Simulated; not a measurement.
# Ru2ScB2, a composed functional: a self-consistent calculation at fixed positions

Program: an electronic-structure code (development build), plane waves with its own PAW datasets. The cell is a known structure type with other elements put in, then strained and with its atoms displaced. It was generated, and needn't be a real material.

## Input

Lengths are in Å, energies in eV and positions fractional. Keys for the starting density, mixing and convergence are left out.

```yaml
crystal:
  lattice:
    - [0.023287, 3.607419, 0.030738]
    - [3.580681, 0.023287, -0.011839]
    - [1.815629, 1.779926, -4.159944]
  atoms:
    - { symbol: Ru, position: [0.757038, 0.23682, 0.507445] }
    - { symbol: Ru, position: [0.204382, 0.797628, 0.538315] }
    - { symbol: Sc, position: [0.959291, 0.971544, 0.024344] }
    - { symbol: B, position: [0.372591, 0.368562, 0.261563] }
    - { symbol: B, position: [0.551259, 0.6407, 0.750538] }
kpoints:
  mp_grid: { grid: [3, 3, 3], shift: [0, 0, 0] }
magnetization:
  spin_polarized: false
scf:
  occupations: { method: fermi_dirac }
hamiltonian:
  pseudopotentials: { kind: paw }
  xc:
    exchange: pbe
    correlation: pbe
    exx: { coeff: 0.209, omega: 0.324 }
basis:
  ecutwfc: 420
```

## Result

The hybrid ran on the mesh above. Its free energy and density were then corrected to a 5×6×4 mesh, by adding the change that a PBE run showed between the two meshes.

- Free energy: -14207.9167 eV per cell, -2841.5833 eV per atom (its zero depends on the PAW datasets)
- Valence electrons: 49
- k-points at the start of the run: 14
- Spin: not polarised

Electrons near each atom are the smooth valence density's integral over a sphere (radii in Å: Ru 1.40, Sc 1.40, B 1.15). The spheres may overlap, only waves up to 11 Å⁻¹ are summed, and the values aren't ionic charges.

| Atom | Electrons |
|---|---|
| Ru 1 | 16.36 |
| Ru 2 | 16.49 |
| Sc 3 | 9.91 |
| B 4 | 3.37 |
| B 5 | 3.60 |

Long-wave Fourier components of the smooth valence density, as its integral over the cell times exp(-iG·r), in electrons:

| h k l | d, Å | Re | Im |
|---|---|---|---|
| 0 0 1 | 4.169 | -16.3 | 2.28 |
| 1 0 0 | 3.331 | 7.45 | 1.51 |
| 0 1 1 | 3.298 | -1.33 | 1.86 |
| 1 0 1 | 3.290 | 3.84 | 0.41 |
| 0 1 0 | 3.282 | 8.59 | 0.86 |
| 1 1 1 | 2.558 | -8.94 | 4.09 |
| 1 -1 0 | 2.525 | -7.55 | -2.51 |
| 1 0 -1 | 2.220 | 1.67 | 1.18 |
| 0 1 2 | 2.203 | 10.3 | -2.65 |
| 0 1 -1 | 2.188 | 4.16 | 1.43 |
| 1 1 0 | 2.187 | 17.6 | 2.07 |
| 1 0 2 | 2.183 | 5.41 | 0.04 |
| 1 -1 -1 | 2.176 | 15.8 | 5.43 |
| 1 1 2 | 2.173 | 16.5 | -2.97 |

This state isn't known to be the ground state.
